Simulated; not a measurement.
# Fe2In4S8, PBE: a self-consistent calculation at fixed positions

Program: an electronic-structure code (development build), plane waves with its own PAW datasets. The cell matches entry 9012326 of the Crystallography Open Database, at 1.010 times its volume per atom.

## Input

Lengths are in Å, energies in eV and positions fractional. Keys for the starting density, mixing and convergence are left out.

```yaml
crystal:
  lattice:
    - [0.0, 5.316353, 5.316353]
    - [5.316353, 0.0, 5.316353]
    - [5.316353, 5.316353, 0.0]
  atoms:
    - { symbol: Fe, position: [0.0, 0.0, 0.0] }
    - { symbol: Fe, position: [0.25, 0.25, 0.25] }
    - { symbol: In, position: [0.625, 0.625, 0.625] }
    - { symbol: In, position: [0.125, 0.625, 0.625] }
    - { symbol: In, position: [0.625, 0.625, 0.125] }
    - { symbol: In, position: [0.625, 0.125, 0.625] }
    - { symbol: S, position: [0.384, 0.384, 0.384] }
    - { symbol: S, position: [0.402, 0.866, 0.866] }
    - { symbol: S, position: [0.384, 0.384, 0.848] }
    - { symbol: S, position: [0.866, 0.402, 0.866] }
    - { symbol: S, position: [0.848, 0.384, 0.384] }
    - { symbol: S, position: [0.866, 0.866, 0.866] }
    - { symbol: S, position: [0.384, 0.848, 0.384] }
    - { symbol: S, position: [0.866, 0.866, 0.402] }
kpoints:
  mp_grid: { grid: [3, 3, 3], shift: [0.0, 0.0, 0.0] }
magnetization:
  spin_polarized: false
scf:
  occupations: { method: fermi_dirac }
  lower_state_search: "off"
hamiltonian:
  pseudopotentials: { kind: paw }
  xc: pbe
basis:
  ecutwfc: 420
```

## Result

- Free energy: -38570.9436 eV per cell, -2755.0674 eV per atom (its zero depends on the PAW datasets)
- Energy extrapolated to zero smearing: -38570.6142 eV per cell
- Valence electrons: 132
- k-points at the start of the run: 4
- Spin: not polarised

Electrons near each atom are the smooth valence density's integral over a sphere (radii in Å: Fe 1.40, In 1.40, S 1.32). The spheres may overlap, only waves up to 11 Å⁻¹ are summed, and the values aren't ionic charges.

| Atom | Electrons |
|---|---|
| Fe 1 | 15.20 |
| Fe 2 | 15.20 |
| In 3 | 11.55 |
| In 4 | 11.55 |
| In 5 | 11.55 |
| In 6 | 11.55 |
| S 7 | 5.37 |
| S 8 | 5.37 |
| S 9 | 5.37 |
| S 10 | 5.37 |
| S 11 | 5.37 |
| S 12 | 5.37 |
| S 13 | 5.37 |
| S 14 | 5.37 |

Long-wave Fourier components of the smooth valence density, as its integral over the cell times exp(-iG·r), in electrons:

| h k l | d, Å | Re | Im |
|---|---|---|---|
| 0 0 1 | 6.139 | -3.47 | 3.47 |
| 0 1 0 | 6.139 | -3.47 | 3.47 |
| 1 0 0 | 6.139 | -3.47 | 3.47 |
| 1 1 1 | 6.139 | -3.47 | -3.47 |
| 1 2 1 | 3.759 | 25.6 | 0.00 |
| 2 1 1 | 3.759 | 25.6 | 0.00 |
| 0 1 -1 | 3.759 | 25.6 | 0.00 |
| 1 0 -1 | 3.759 | 25.6 | 0.00 |
| 1 1 2 | 3.759 | 25.6 | 0.00 |
| 1 -1 0 | 3.759 | 25.6 | 0.00 |
| 0 1 2 | 3.206 | 22.5 | 22.5 |
| 0 2 1 | 3.206 | 22.5 | 22.5 |
| 1 0 2 | 3.206 | 22.5 | 22.5 |
| 1 1 -1 | 3.206 | 22.5 | -22.5 |

This state isn't known to be the ground state.
